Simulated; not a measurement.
# F4GaCu, a composed functional: a self-consistent calculation at fixed positions

Program: an electronic-structure code (development build), plane waves with its own PAW datasets. The cell is a known structure type with other elements put in, at an estimated volume. It was generated, and needn't be a real material.

## Input

Lengths are in Å, energies in eV and positions fractional. Keys for the starting density, mixing and convergence are left out.

```yaml
crystal:
  lattice:
    - [0.0, 4.305533, 0.0]
    - [4.305533, 0.0, 0.0]
    - [2.152766, 2.152766, -4.042458]
  atoms:
    - { symbol: F, position: [0.63705, 0.62495, 0.24778] }
    - { symbol: F, position: [0.37505, 0.88483, 0.75222] }
    - { symbol: F, position: [0.11517, 0.12727, 0.24778] }
    - { symbol: F, position: [0.87273, 0.36295, 0.75222] }
    - { symbol: Ga, position: [0.75, 0.25, 0.5] }
    - { symbol: Cu, position: [0.5, 0.5, 0.0] }
kpoints:
  mp_grid: { grid: [3, 3, 3], shift: [0, 0, 0] }
magnetization:
  spin_polarized: false
scf:
  occupations: { method: fermi_dirac, width: 0.0654 }
hamiltonian:
  pseudopotentials: { kind: paw }
  xc: { exchange: pbe, correlation: pbe, exx: { coeff: 0.279 } }
basis:
  ecutwfc: 420
```

## Result

The hybrid ran on the mesh above. Its free energy and density were then corrected to a 5×5×5 mesh, by adding the change that a PBE run showed between the two meshes.

- Free energy: -13640.3702 eV per cell, -2273.3950 eV per atom (its zero depends on the PAW datasets)
- Valence electrons: 60
- k-points at the start of the run: 6
- Spin: not polarised

Electrons near each atom are the smooth valence density's integral over a sphere (radii in Å: F 0.96, Ga 1.40, Cu 1.40). The spheres may overlap, only waves up to 11 Å⁻¹ are summed, and the values aren't ionic charges.

| Atom | Electrons |
|---|---|
| F 1 | 6.80 |
| F 2 | 6.80 |
| F 3 | 6.80 |
| F 4 | 6.80 |
| Ga 5 | 13.38 |
| Cu 6 | 19.77 |

Long-wave Fourier components of the smooth valence density, as its integral over the cell times exp(-iG·r), in electrons:

| h k l | d, Å | Re | Im |
|---|---|---|---|
| 0 0 1 | 4.043 | 6.48 | 0.00 |
| 1 0 0 | 3.800 | -15.4 | 10.5 |
| 0 1 0 | 3.800 | -15.4 | -10.5 |
| 0 1 1 | 3.800 | -15.4 | 10.5 |
| 1 0 1 | 3.800 | -15.4 | -10.5 |
| 1 1 1 | 3.045 | 5.82 | 0.00 |
| 1 -1 0 | 3.045 | 5.82 | 0.00 |
| 1 1 0 | 2.432 | 21.3 | -19.2 |
| 1 1 2 | 2.432 | 21.3 | 19.2 |
| 1 -1 1 | 2.432 | 21.3 | -19.2 |
| 1 -1 -1 | 2.432 | 21.3 | 19.2 |
| 0 1 2 | 2.284 | -13.1 | -7.15 |
| 0 1 -1 | 2.284 | -13.1 | 7.15 |
| 1 0 2 | 2.284 | -13.1 | 7.15 |

This state isn't known to be the ground state.
